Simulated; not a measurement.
# RuSb, PBE: a self-consistent calculation at fixed positions

Program: an electronic-structure code (development build), plane waves with its own PAW datasets. The cell is a known structure type with other elements put in, then strained and with its atoms displaced. It was generated, and needn't be a real material.

## Input

Lengths are in Å, energies in eV and positions fractional. Keys for the starting density, mixing and convergence are left out.

```yaml
crystal:
  lattice:
    - [0.097107, 2.485912, 2.624602]
    - [2.824793, 0.00327, 2.718439]
    - [2.838781, 2.593737, -0.010719]
  atoms:
    - { symbol: Ru, position: [0.011318, 0.907492, 0.102919] }
    - { symbol: Sb, position: [0.545076, 0.456608, 0.543269] }
kpoints:
  mp_grid: { grid: [6, 6, 6], shift: [0.0, 0.5, 0.5] }
magnetization:
  spin_polarized: false
scf:
  occupations: { method: fermi_dirac }
  lower_state_search: "off"
hamiltonian:
  pseudopotentials: { kind: paw }
  xc: pbe
basis:
  ecutwfc: 420
```

## Result

- Free energy: -12362.0738 eV per cell, -6181.0369 eV per atom (its zero depends on the PAW datasets)
- Energy extrapolated to zero smearing: -12362.0372 eV per cell
- Valence electrons: 31
- k-points at the start of the run: 108
- Spin: not polarised

Electrons near each atom are the smooth valence density's integral over a sphere (radii in Å: Ru 1.40, Sb 1.40). The spheres may overlap, only waves up to 11 Å⁻¹ are summed, and the values aren't ionic charges.

| Atom | Electrons |
|---|---|
| Ru 1 | 15.38 |
| Sb 2 | 13.41 |

Long-wave Fourier components of the smooth valence density, as its integral over the cell times exp(-iG·r), in electrons:

| h k l | d, Å | Re | Im |
|---|---|---|---|
| 0 0 1 | 3.127 | -0.81 | -3.68 |
| 1 1 1 | 3.100 | 1.19 | 1.20 |
| 0 1 0 | 3.100 | -0.41 | 3.11 |
| 1 0 0 | 2.957 | 1.19 | 1.80 |
| 0 1 1 | 2.780 | 17.3 | -0.58 |
| 1 1 0 | 2.674 | 15.5 | 4.16 |
| 1 0 1 | 2.535 | 12.5 | -9.32 |
| 1 2 1 | 1.959 | 10.8 | 2.35 |
| 1 1 2 | 1.914 | 8.51 | -6.71 |
| 1 0 -1 | 1.897 | 9.96 | 2.83 |
| 0 1 -1 | 1.879 | 6.34 | 7.67 |
| 1 -1 0 | 1.835 | 8.45 | -5.82 |
| 2 1 1 | 1.803 | 9.03 | -3.73 |
| 1 2 2 | 1.684 | -0.44 | 0.51 |

This state isn't known to be the ground state.
